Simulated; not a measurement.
# SbNiTb, PBE: a self-consistent calculation at fixed positions

Program: an electronic-structure code (development build), plane waves with its own PAW datasets. The cell is a known structure type with other elements put in, at an estimated volume. It was generated, and needn't be a real material.

## Input

Lengths are in Å, energies in eV and positions fractional. Keys for the starting density, mixing and convergence are left out.

```yaml
crystal:
  lattice:
    - [0.0, 3.207875, 3.207875]
    - [3.207875, 0.0, 3.207875]
    - [3.207875, 3.207875, 0.0]
  atoms:
    - { symbol: Sb, position: [0.0, 0.0, 0.0] }
    - { symbol: Ni, position: [0.25, 0.25, 0.25] }
    - { symbol: Tb, position: [0.5, 0.5, 0.5] }
kpoints:
  mp_grid: { grid: [5, 5, 5], shift: [0.0, 0.0, 0.0] }
magnetization:
  spin_polarized: false
scf:
  occupations: { method: fermi_dirac }
  lower_state_search: "off"
hamiltonian:
  pseudopotentials: { kind: paw }
  xc: pbe
basis:
  ecutwfc: 420
```

## Result

- Free energy: -22265.2211 eV per cell, -7421.7404 eV per atom (its zero depends on the PAW datasets)
- Energy extrapolated to zero smearing: -22264.7985 eV per cell
- Valence electrons: 52
- k-points at the start of the run: 10
- Spin: not polarised

Electrons near each atom are the smooth valence density's integral over a sphere (radii in Å: Sb 1.40, Ni 1.38, Tb 1.40). The spheres may overlap, only waves up to 11 Å⁻¹ are summed, and the values aren't ionic charges.

| Atom | Electrons |
|---|---|
| Sb 1 | 13.22 |
| Ni 2 | 17.65 |
| Tb 3 | 16.96 |

Long-wave Fourier components of the smooth valence density, as its integral over the cell times exp(-iG·r), in electrons:

| h k l | d, Å | Re | Im |
|---|---|---|---|
| 0 0 1 | 3.704 | -3.02 | -14.9 |
| 0 1 0 | 3.704 | -3.02 | -14.9 |
| 1 0 0 | 3.704 | -3.02 | -14.9 |
| 1 1 1 | 3.704 | -3.02 | 14.9 |
| 0 1 1 | 3.208 | 7.52 | 0.00 |
| 1 0 1 | 3.208 | 7.52 | 0.00 |
| 1 1 0 | 3.208 | 7.52 | 0.00 |
| 0 1 -1 | 2.268 | 27.3 | 0.00 |
| 1 0 -1 | 2.268 | 27.3 | 0.00 |
| 1 1 2 | 2.268 | 27.3 | 0.00 |
| 1 2 1 | 2.268 | 27.3 | 0.00 |
| 1 -1 0 | 2.268 | 27.3 | 0.00 |
| 2 1 1 | 2.268 | 27.3 | 0.00 |
| 1 1 -1 | 1.934 | -1.78 | -10.1 |

This state isn't known to be the ground state.
